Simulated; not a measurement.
# Pt2Si2Nd, a composed functional: a self-consistent calculation at fixed positions

Program: an electronic-structure code (development build), plane waves with its own PAW datasets. The cell is a slab in vacuum. It was generated, and needn't be a real material.

## Input

Lengths are in Å, energies in eV and positions fractional. Keys for the starting density, mixing and convergence are left out.

```yaml
crystal:
  lattice:
    - [5.762485, 0.0, 0.0]
    - [1.522097, -3.987409, 0.0]
    - [0.0, 0.0, 19.91659241]
  atoms:
    - { symbol: Pt, position: [0.692492, 0.091828, 0.53064726] }
    - { symbol: Pt, position: [0.51471, 0.7564, 0.42677983] }
    - { symbol: Si, position: [0.320596, 0.359689, 0.45558373] }
    - { symbol: Si, position: [0.913898, 0.515673, 0.50791553] }
    - { symbol: Nd, position: [0.276838, 0.853655, 0.57322017] }
kpoints:
  mp_grid: { grid: [4, 5, 1], shift: [0.5, 0.5, 0.0] }
magnetization:
  spin_polarized: true
scf:
  occupations: { method: gaussian, width: 0.0154 }
hamiltonian:
  pseudopotentials: { kind: paw }
  xc: { exchange: rpbe, correlation: lyp }
efield:
  axis: 3
  dipole_correction: true
  amplitude: 0.014
basis:
  ecutwfc: 420
```

## Result

- Free energy: -33661.0521 eV per cell, -6732.2104 eV per atom (its zero depends on the PAW datasets)
- Energy extrapolated to zero smearing: -33661.0514 eV per cell
- Valence electrons: 58
- k-points at the start of the run: 10
- Spin: collinear
- Total spin moment of the cell: about 3.7 μB

Electrons near each atom are the smooth valence density's integral over a sphere (radii in Å: Pt 1.40, Si 1.40, Nd 1.40). The spheres may overlap, only waves up to 11 Å⁻¹ are summed, and the values aren't ionic charges. The spin moments are the program's own, from other spheres that don't overlap.

| Atom | Electrons | Spin moment, μB |
|---|---|---|
| Pt 1 | 17.04 | -0.01 |
| Pt 2 | 16.90 | 0.00 |
| Si 3 | 3.47 | 0.00 |
| Si 4 | 3.40 | 0.01 |
| Nd 5 | 11.55 | 3.46 |

Long-wave Fourier components of the smooth valence density, as its integral over the cell times exp(-iG·r), in electrons:

| h k l | d, Å | Re | Im |
|---|---|---|---|
| 0 0 1 | 19.917 | -53.3 | 0.64 |
| 0 0 2 | 9.958 | 40.7 | -1.46 |
| 0 0 3 | 6.639 | -24.0 | 2.70 |
| 1 0 0 | 5.384 | -21.1 | 4.34 |
| 1 0 1 | 5.197 | 20.6 | 0.21 |
| 1 0 -1 | 5.197 | 17.5 | -10.3 |
| 0 0 4 | 4.979 | 7.65 | -4.39 |
| 1 0 2 | 4.736 | -15.6 | -2.13 |
| 1 0 -2 | 4.736 | -11.2 | 15.8 |
| 1 0 3 | 4.181 | 7.22 | 1.24 |
| 1 0 -3 | 4.181 | 4.46 | -19.1 |
| 0 1 0 | 3.987 | 14.0 | 11.6 |
| 0 0 5 | 3.983 | 4.94 | 6.35 |
| 1 1 0 | 3.947 | 4.54 | -5.49 |

This state isn't known to be the ground state. An open f shell has many self-consistent states, and a run often ends in a higher one.
